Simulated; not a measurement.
# In2ZnNa6, PBE: a self-consistent calculation at fixed positions

Program: an electronic-structure code (development build), plane waves with its own PAW datasets. The cell is a known structure type with other elements put in, then strained and with its atoms displaced. It was generated, and needn't be a real material.

## Input

Lengths are in Å, energies in eV and positions fractional. Keys for the starting density, mixing and convergence are left out.

```yaml
crystal:
  lattice:
    - [-0.038639, 5.590633, -0.140626]
    - [5.065358, -2.830886, 0.157775]
    - [1.149653, 0.227754, -9.351617]
  atoms:
    - { symbol: In, position: [0.147015, 0.29158, 0.753823] }
    - { symbol: In, position: [0.847276, 0.721668, 0.284345] }
    - { symbol: Zn, position: [0.994939, 0.029843, 0.021319] }
    - { symbol: Na, position: [0.471012, 0.943634, 0.743489] }
    - { symbol: Na, position: [0.496678, 0.07821, 0.274924] }
    - { symbol: Na, position: [0.317094, 0.621793, 0.075255] }
    - { symbol: Na, position: [0.727686, 0.440817, 0.938215] }
    - { symbol: Na, position: [0.170497, 0.322738, 0.384693] }
    - { symbol: Na, position: [0.806843, 0.681044, 0.626983] }
kpoints:
  mp_grid: { grid: [4, 4, 2], shift: [0.0, 0.0, 0.0] }
magnetization:
  spin_polarized: false
scf:
  occupations: { method: fermi_dirac }
  lower_state_search: "off"
hamiltonian:
  pseudopotentials: { kind: paw }
  xc: pbe
basis:
  ecutwfc: 420
```

## Result

- Free energy: -23433.3930 eV per cell, -2603.7103 eV per atom (its zero depends on the PAW datasets)
- Energy extrapolated to zero smearing: -23433.3160 eV per cell
- Valence electrons: 92
- k-points at the start of the run: 20
- Spin: not polarised

Electrons near each atom are the smooth valence density's integral over a sphere (radii in Å: In 1.40, Zn 1.40, Na 1.40). The spheres may overlap, only waves up to 11 Å⁻¹ are summed, and the values aren't ionic charges.

| Atom | Electrons |
|---|---|
| In 1 | 11.42 |
| In 2 | 11.41 |
| Zn 3 | 11.04 |
| Na 4 | 8.26 |
| Na 5 | 8.27 |
| Na 6 | 8.27 |
| Na 7 | 8.27 |
| Na 8 | 8.25 |
| Na 9 | 8.25 |

Long-wave Fourier components of the smooth valence density, as its integral over the cell times exp(-iG·r), in electrons:

| h k l | d, Å | Re | Im |
|---|---|---|---|
| 0 0 1 | 9.361 | 10.5 | -1.36 |
| 0 1 0 | 5.018 | 0.19 | -0.08 |
| 1 -1 0 | 4.921 | 15.0 | 1.18 |
| 1 0 0 | 4.840 | 9.32 | 0.04 |
| 0 0 2 | 4.681 | -13.9 | 2.90 |
| 0 1 1 | 4.631 | 9.17 | -3.30 |
| 1 0 1 | 4.475 | 3.73 | -1.10 |
| 1 -1 -1 | 4.370 | 4.12 | 4.55 |
| 1 -1 1 | 4.343 | -6.46 | 1.48 |
| 0 1 -1 | 4.241 | -4.40 | 0.59 |
| 1 0 -1 | 4.143 | 0.64 | -0.29 |
| 0 1 2 | 3.618 | 7.88 | -2.58 |
| 1 0 2 | 3.535 | 10.8 | 3.27 |
| 1 -1 -2 | 3.405 | 5.17 | 3.63 |

This state isn't known to be the ground state.
